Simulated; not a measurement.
# Sr2F2Bi2S4, PBE: a self-consistent calculation at fixed positions

Program: an electronic-structure code (development build), plane waves with its own PAW datasets. The cell is strained, with displaced atoms. It was generated, and needn't be a real material.

## Input

Lengths are in Å, energies in eV and positions fractional. Keys for the starting density, mixing and convergence are left out.

```yaml
crystal:
  lattice:
    - [4.025372, 0.03291, -0.074562]
    - [0.03291, 4.13945, 0.017242]
    - [-0.252513, 0.058394, 13.588893]
  atoms:
    - { symbol: Sr, position: [0.244932, 0.220601, 0.094558] }
    - { symbol: Sr, position: [0.749059, 0.756646, 0.899936] }
    - { symbol: F, position: [0.751157, 0.240376, 0.000635] }
    - { symbol: F, position: [0.216635, 0.756017, 0.002822] }
    - { symbol: Bi, position: [0.256182, 0.258434, 0.638832] }
    - { symbol: Bi, position: [0.715093, 0.737473, 0.37638] }
    - { symbol: S, position: [0.238219, 0.26053, 0.378359] }
    - { symbol: S, position: [0.73405, 0.751507, 0.631563] }
    - { symbol: S, position: [0.268456, 0.245574, 0.821458] }
    - { symbol: S, position: [0.769776, 0.745454, 0.196373] }
kpoints:
  mp_grid: { grid: [5, 4, 2], shift: [0.0, 0.5, 0.5] }
magnetization:
  spin_polarized: false
scf:
  occupations: { method: fermi_dirac }
  lower_state_search: "off"
hamiltonian:
  pseudopotentials: { kind: paw }
  xc: pbe
basis:
  ecutwfc: 420
```

## Result

- Free energy: -37118.4150 eV per cell, -3711.8415 eV per atom (its zero depends on the PAW datasets)
- Energy extrapolated to zero smearing: -37118.4129 eV per cell
- Valence electrons: 88
- k-points at the start of the run: 20
- Spin: not polarised

Electrons near each atom are the smooth valence density's integral over a sphere (radii in Å: Sr 1.40, F 0.96, Bi 1.40, S 1.32). The spheres may overlap, only waves up to 11 Å⁻¹ are summed, and the values aren't ionic charges.

| Atom | Electrons |
|---|---|
| Sr 1 | 8.10 |
| Sr 2 | 8.09 |
| F 3 | 6.75 |
| F 4 | 6.75 |
| Bi 5 | 12.66 |
| Bi 6 | 12.68 |
| S 7 | 5.23 |
| S 8 | 5.23 |
| S 9 | 5.39 |
| S 10 | 5.35 |

Long-wave Fourier components of the smooth valence density, as the integral over the cell of the density times exp(-iG·r), in electrons:

| h k l | d, Å | Re | Im |
|---|---|---|---|
| 0 0 1 | 13.582 | 6.26 | 1.02 |
| 0 0 2 | 6.791 | 9.49 | 0.95 |
| 0 0 3 | 4.527 | 24.1 | -2.26 |
| 0 1 0 | 4.139 | 0.47 | 0.10 |
| 1 0 0 | 4.023 | -1.16 | -0.10 |
| 0 1 1 | 3.969 | 12.2 | -0.90 |
| 0 1 -1 | 3.949 | -6.52 | -1.02 |
| 1 0 -1 | 3.897 | -5.61 | -0.46 |
| 1 0 1 | 3.819 | 12.0 | -0.96 |
| 0 1 2 | 3.548 | -15.6 | -0.66 |
| 0 1 -2 | 3.520 | 17.8 | 1.54 |
| 1 0 -2 | 3.519 | 18.3 | 2.40 |
| 1 0 2 | 3.406 | -15.3 | -1.25 |
| 0 0 4 | 3.395 | -19.6 | 3.02 |

This state isn't known to be the ground state.
